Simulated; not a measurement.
# Zr2Cr4, BLYP: a self-consistent calculation at fixed positions

Program: an electronic-structure code (development build), plane waves with its own PAW datasets. The cell is a slab in vacuum. It was generated, and needn't be a real material.

## Input

Lengths are in Å, energies in eV and positions fractional. Keys for the starting density, mixing and convergence are left out.

```yaml
crystal:
  lattice:
    - [5.097624, 0.0, 0.0]
    - [2.563699, 4.384536, 0.0]
    - [0.0, 0.0, 19.64026132]
  atoms:
    - { symbol: Zr, position: [0.071958, 0.047408, 0.43278447] }
    - { symbol: Zr, position: [0.372637, 0.406572, 0.48173567] }
    - { symbol: Cr, position: [0.891706, 0.894708, 0.56700511] }
    - { symbol: Cr, position: [0.711009, 0.733847, 0.46036752] }
    - { symbol: Cr, position: [0.899502, 0.408646, 0.56517196] }
    - { symbol: Cr, position: [0.405493, 0.885857, 0.56721554] }
kpoints:
  mp_grid: { grid: [4, 4, 1], shift: [0.0, 0.5, 0.0] }
magnetization:
  spin_polarized: false
scf:
  occupations: { method: methfessel_paxton, width: 0.0309 }
  lower_state_search: "off"
hamiltonian:
  pseudopotentials: { kind: paw }
  xc: blyp
efield:
  axis: 3
  dipole_correction: true
basis:
  ecutwfc: 420
```

## Result

- Free energy: -21924.7725 eV per cell, -3654.1288 eV per atom (its zero depends on the PAW datasets)
- Energy extrapolated to zero smearing: -21924.7721 eV per cell
- Valence electrons: 80
- k-points at the start of the run: 8
- Spin: not polarised

Electrons near each atom are the smooth valence density's integral over a sphere (radii in Å: Zr 1.40, Cr 1.40). The spheres may overlap, only waves up to 11 Å⁻¹ are summed, and the values aren't ionic charges.

| Atom | Electrons |
|---|---|
| Zr 1 | 10.03 |
| Zr 2 | 10.05 |
| Cr 3 | 13.36 |
| Cr 4 | 13.39 |
| Cr 5 | 13.41 |
| Cr 6 | 13.39 |

Long-wave Fourier components of the smooth valence density, as the integral over the cell of the density times exp(-iG·r), in electrons:

| h k l | d, Å | Re | Im |
|---|---|---|---|
| 0 0 1 | 19.640 | -73.8 | 7.29 |
| 0 0 2 | 9.820 | 57.0 | -12.6 |
| 0 0 3 | 6.547 | -34.0 | 14.5 |
| 0 0 4 | 4.910 | 10.3 | -12.6 |
| 1 1 0 | 4.414 | -7.69 | -11.9 |
| 1 0 0 | 4.401 | 7.42 | 9.02 |
| 0 1 0 | 4.385 | 7.71 | 12.7 |
| 1 1 1 | 4.306 | 9.37 | 8.72 |
| 1 1 -1 | 4.306 | 5.56 | 12.1 |
| 1 0 1 | 4.294 | -8.53 | -6.62 |
| 1 0 -1 | 4.294 | -3.84 | -10.2 |
| 0 1 1 | 4.279 | -8.47 | -10.5 |
| 0 1 -1 | 4.279 | -4.27 | -13.0 |
| 1 1 2 | 4.026 | -10.3 | -3.71 |

This state isn't known to be the ground state. Spin polarisation was switched off, and a magnetic state may lie much lower.
